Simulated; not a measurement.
# LiDy2CuO5, PBE: a self-consistent calculation at fixed positions

Program: an electronic-structure code (development build), plane waves with its own PAW datasets. The cell is a known structure type with other elements put in, at an estimated volume. It was generated, and needn't be a real material.

## Input

Lengths are in Å, energies in eV and positions fractional. Keys for the starting density, mixing and convergence are left out.

```yaml
crystal:
  lattice:
    - [0.0, 5.62022687, 0.0]
    - [3.59332193, 0.0, 0.0]
    - [1.79666096, 2.81011344, -5.56738414]
  atoms:
    - { symbol: Li, position: [0.0, 0.0, 0.0], spin: 0.0 }
    - { symbol: Dy, position: [0.7031, 0.2031, 0.5938], spin: -5.0 }
    - { symbol: Dy, position: [0.2969, 0.7969, 0.4062], spin: -5.0 }
    - { symbol: Cu, position: [0.5, 0.5, 0.0], spin: 1.0 }
    - { symbol: O, position: [0.5, 0.0, 0.0], spin: 0.0 }
    - { symbol: O, position: [0.11, 0.354, 0.292], spin: 0.0 }
    - { symbol: O, position: [0.598, 0.354, 0.292], spin: 0.0 }
    - { symbol: O, position: [0.89, 0.646, 0.708], spin: 0.0 }
    - { symbol: O, position: [0.402, 0.646, 0.708], spin: 0.0 }
  symmetry: { detect: false, time_reversal: true }
kpoints:
  mp_grid: { grid: [4, 5, 3], shift: [0.0, 0.5, 0.5] }
magnetization:
  spin_polarized: true
scf:
  occupations: { method: fermi_dirac, width: 0.0548 }
  lower_state_search: "off"
hamiltonian:
  pseudopotentials: { kind: paw }
  xc: pbe
basis:
  ecutwfc: 420
```

## Result

- Free energy: -30884.7197 eV per cell, -3431.6355 eV per atom (its zero depends on the PAW datasets)
- Energy extrapolated to zero smearing: -30884.6903 eV per cell
- Valence electrons: 92
- k-points at the start of the run: 31
- Spin: collinear
- Total spin moment of the cell: about -10.8 μB

Electrons near each atom are the smooth valence density's integral over a sphere (radii in Å: Li 1.40, Dy 1.40, Cu 1.40, O 0.95). The spheres may overlap, only waves up to 11 Å⁻¹ are summed, and the values aren't ionic charges. The spin moments are the program's own, from other spheres that don't overlap.

| Atom | Electrons | Spin moment, μB |
|---|---|---|
| Li 1 | 2.24 | 0.00 |
| Dy 2 | 17.99 | -4.97 |
| Dy 3 | 17.99 | -4.97 |
| Cu 4 | 19.61 | -0.13 |
| O 5 | 5.82 | -0.06 |
| O 6 | 5.66 | -0.12 |
| O 7 | 5.66 | -0.12 |
| O 8 | 5.66 | -0.12 |
| O 9 | 5.66 | -0.12 |

Long-wave Fourier components of the smooth valence density, as its integral over the cell times exp(-iG·r), in electrons:

| h k l | d, Å | Re | Im |
|---|---|---|---|
| 0 0 1 | 5.567 | -8.69 | 0.00 |
| 1 0 1 | 5.017 | -30.1 | 0.00 |
| 1 0 0 | 5.017 | -30.1 | 0.00 |
| 0 1 0 | 3.420 | -12.5 | 0.00 |
| 0 1 1 | 3.420 | -12.5 | 0.00 |
| 1 0 2 | 3.097 | 3.10 | 0.00 |
| 1 0 -1 | 3.097 | 3.10 | 0.00 |
| 1 1 1 | 3.027 | -12.9 | 0.00 |
| 1 -1 0 | 3.027 | -12.9 | 0.00 |
| 2 0 1 | 2.810 | 26.5 | 0.00 |
| 0 0 2 | 2.784 | 14.1 | 0.00 |
| 1 -1 1 | 2.660 | 30.0 | 0.00 |
| 1 1 0 | 2.660 | 30.0 | 0.00 |
| 1 1 2 | 2.660 | 30.0 | 0.00 |

This state isn't known to be the ground state. An open f shell has many self-consistent states, and a run often ends in a higher one.
